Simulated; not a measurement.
# Zn2Pd, PBE: a self-consistent calculation at fixed positions

Program: an electronic-structure code (development build), plane waves with its own PAW datasets. The cell is a known structure type with other elements put in, at an estimated volume. It was generated, and needn't be a real material.

## Input

Lengths are in Å, energies in eV and positions fractional. Keys for the starting density, mixing and convergence are left out.

```yaml
crystal:
  lattice:
    - [4.043459, 0.0, 0.0]
    - [0.0, 4.043459, 0.0]
    - [0.0, 0.0, 2.513035]
  atoms:
    - { symbol: Zn, position: [0.0, 0.5, 0.5] }
    - { symbol: Zn, position: [0.5, 0.0, 0.5] }
    - { symbol: Pd, position: [0.0, 0.0, 0.0] }
kpoints:
  mp_grid: { grid: [5, 5, 7], shift: [0.0, 0.0, 0.5] }
magnetization:
  spin_polarized: false
scf:
  occupations: { method: fermi_dirac, width: 0.1254 }
  lower_state_search: "off"
hamiltonian:
  pseudopotentials: { kind: paw }
  xc: pbe
basis:
  ecutwfc: 420
```

## Result

- Free energy: -13610.4545 eV per cell, -4536.8182 eV per atom (its zero depends on the PAW datasets)
- Energy extrapolated to zero smearing: -13610.4295 eV per cell
- Valence electrons: 42
- k-points at the start of the run: 24
- Spin: not polarised

Electrons near each atom are the smooth valence density's integral over a sphere (radii in Å: Zn 1.40, Pd 1.40). The spheres may overlap, only waves up to 11 Å⁻¹ are summed, and the values aren't ionic charges.

| Atom | Electrons |
|---|---|
| Zn 1 | 11.91 |
| Zn 2 | 11.91 |
| Pd 3 | 18.13 |

Long-wave Fourier components of the smooth valence density, as the integral over the cell of the density times exp(-iG·r), in electrons:

| h k l | d, Å | Re | Im |
|---|---|---|---|
| 0 1 0 | 4.043 | 14.1 | 0.00 |
| 1 0 0 | 4.043 | 14.1 | 0.00 |
| 1 1 0 | 2.859 | -5.26 | 0.00 |
| 1 -1 0 | 2.859 | -5.26 | 0.00 |
| 0 0 1 | 2.513 | -5.16 | 0.00 |
| 0 1 1 | 2.134 | 8.02 | 0.00 |
| 0 1 -1 | 2.134 | 8.02 | 0.00 |
| 1 0 1 | 2.134 | 8.02 | 0.00 |
| 1 0 -1 | 2.134 | 8.02 | 0.00 |
| 0 2 0 | 2.022 | 20.3 | 0.00 |
| 2 0 0 | 2.022 | 20.3 | 0.00 |
| 1 1 1 | 1.888 | 18.8 | 0.00 |
| 1 1 -1 | 1.888 | 18.8 | 0.00 |
| 1 -1 1 | 1.888 | 18.8 | 0.00 |

This state isn't known to be the ground state.
